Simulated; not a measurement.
# I6C2H2, r2SCAN: a self-consistent calculation at fixed positions

Program: an electronic-structure code (development build), plane waves with its own PAW datasets. The cell matches entry 5900001 of the Crystallography Open Database, at 1.035 times its volume per atom.

## Input

Lengths are in Å, energies in eV and positions fractional. Keys for the starting density, mixing and convergence are left out.

```yaml
crystal:
  lattice:
    - [6.90905978, 0.0, 0.0]
    - [-3.45452989, 5.98341774, 0.0]
    - [0.0, 0.0, 7.61716254]
  atoms:
    - { symbol: I, position: [0.356, 0.044, 0.0] }
    - { symbol: I, position: [0.312, 0.356, 0.5] }
    - { symbol: I, position: [0.956, 0.312, 0.0] }
    - { symbol: I, position: [0.644, 0.956, 0.5] }
    - { symbol: I, position: [0.688, 0.644, 0.0] }
    - { symbol: I, position: [0.044, 0.688, 0.5] }
    - { symbol: C, position: [0.66667, 0.33333, 0.096] }
    - { symbol: C, position: [0.33334, 0.66667, 0.596] }
    - { symbol: H, position: [0.66667, 0.33333, 0.239] }
    - { symbol: H, position: [0.33334, 0.66667, 0.739] }
kpoints:
  mp_grid: { grid: [3, 3, 3], shift: [0.0, 0.0, 0.0] }
magnetization:
  spin_polarized: false
scf:
  occupations: { method: fermi_dirac }
  lower_state_search: "off"
hamiltonian:
  pseudopotentials: { kind: paw }
  xc: r2scan
basis:
  ecutwfc: 500
```

## Result

- Free energy: -45700.2584 eV per cell, -4570.0258 eV per atom (its zero depends on the PAW datasets)
- Energy extrapolated to zero smearing: -45700.2584 eV per cell
- Valence electrons: 112
- k-points at the start of the run: 6
- Spin: not polarised

Electrons near each atom are the smooth valence density's integral over a sphere (radii in Å: I 1.40, C 1.06, H 0.66). The spheres may overlap, only waves up to 11 Å⁻¹ are summed, and the values aren't ionic charges.

| Atom | Electrons |
|---|---|
| I 1 | 15.07 |
| I 2 | 15.07 |
| I 3 | 15.07 |
| I 4 | 15.07 |
| I 5 | 15.07 |
| I 6 | 15.07 |
| C 7 | 3.82 |
| C 8 | 3.82 |
| H 9 | 0.87 |
| H 10 | 0.87 |

Long-wave Fourier components of the smooth valence density, as its integral over the cell times exp(-iG·r), in electrons:

| h k l | d, Å | Re | Im |
|---|---|---|---|
| 1 0 0 | 5.983 | -5.28 | 0.00 |
| 1 -1 0 | 5.983 | -5.28 | 0.00 |
| 0 1 0 | 5.983 | -5.28 | 0.00 |
| 1 0 1 | 4.705 | 4.25 | 15.5 |
| 1 0 -1 | 4.705 | -4.25 | 15.5 |
| 1 -1 1 | 4.705 | -4.25 | -15.5 |
| 1 -1 -1 | 4.705 | 4.25 | -15.5 |
| 0 1 1 | 4.705 | -4.25 | -15.5 |
| 0 1 -1 | 4.705 | 4.25 | -15.5 |
| 0 0 2 | 3.809 | 72.1 | -5.65 |
| 2 -1 0 | 3.454 | -25.4 | 0.00 |
| 1 1 0 | 3.454 | -25.4 | 0.00 |
| 1 -2 0 | 3.454 | -25.4 | 0.00 |
| 0 1 2 | 3.213 | -0.98 | 2.22 |

This state isn't known to be the ground state.
